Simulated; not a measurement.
# Pd2SmAl3, r2SCAN: a self-consistent calculation at fixed positions

Program: an electronic-structure code (development build), plane waves with its own PAW datasets. The cell matches entry 1522065 of the Crystallography Open Database, at 0.976 times its volume per atom.

## Input

Lengths are in Å, energies in eV and positions fractional. Keys for the starting density, mixing and convergence are left out.

```yaml
crystal:
  lattice:
    - [5.36914825, 0.0, 0.0]
    - [-2.68457413, 4.64981669, 0.0]
    - [0.0, 0.0, 4.16561039]
  atoms:
    - { symbol: Pd, position: [0.3333, 0.6667, 0.0] }
    - { symbol: Pd, position: [0.6666, 0.3333, 0.0] }
    - { symbol: Sm, position: [0.0, 0.0, 0.0] }
    - { symbol: Al, position: [0.5, 0.0, 0.5] }
    - { symbol: Al, position: [0.5, 0.5, 0.5] }
    - { symbol: Al, position: [0.0, 0.5, 0.5] }
kpoints:
  mp_grid: { grid: [4, 4, 4], shift: [0.0, 0.0, 0.5] }
magnetization:
  spin_polarized: false
scf:
  occupations: { method: fermi_dirac, width: 0.0129 }
  lower_state_search: standard
hamiltonian:
  pseudopotentials: { kind: paw }
  xc: r2scan
basis:
  ecutwfc: 500
```

## Result

- Free energy: -23850.8560 eV per cell, -3975.1427 eV per atom (its zero depends on the PAW datasets)
- Energy extrapolated to zero smearing: -23850.8559 eV per cell
- Valence electrons: 61
- k-points at the start of the run: 32 (the crystal's symmetry wasn't imposed)
- Spin: not polarised

Electrons near each atom are the smooth valence density's integral over a sphere (radii in Å: Pd 1.40, Sm 1.40, Al 1.40). The spheres may overlap, only waves up to 11 Å⁻¹ are summed, and the values aren't ionic charges.

| Atom | Electrons |
|---|---|
| Pd 1 | 17.56 |
| Pd 2 | 17.56 |
| Sm 3 | 13.69 |
| Al 4 | 2.35 |
| Al 5 | 2.35 |
| Al 6 | 2.35 |

Long-wave Fourier components of the smooth valence density, as the integral over the cell of the density times exp(-iG·r), in electrons:

| h k l | d, Å | Re | Im |
|---|---|---|---|
| 1 -1 0 | 4.650 | -4.49 | 0.00 |
| 1 0 0 | 4.650 | -4.49 | 0.00 |
| 0 1 0 | 4.650 | -4.48 | 0.00 |
| 0 0 1 | 4.166 | 35.9 | 0.00 |
| 1 -1 1 | 3.103 | -2.49 | 0.00 |
| 1 -1 -1 | 3.103 | -2.48 | 0.00 |
| 1 0 1 | 3.103 | -2.48 | 0.00 |
| 1 0 -1 | 3.103 | -2.49 | 0.00 |
| 0 1 1 | 3.103 | -2.48 | 0.00 |
| 0 1 -1 | 3.103 | -2.48 | 0.00 |
| 2 -1 0 | 2.685 | 28.5 | 0.01 |
| 1 -2 0 | 2.685 | 28.5 | 0.01 |
| 1 1 0 | 2.685 | 28.5 | 0.01 |
| 2 -2 0 | 2.325 | -2.58 | -0.01 |

This state isn't known to be the ground state. Spin polarisation was switched off, and a magnetic state may lie much lower.
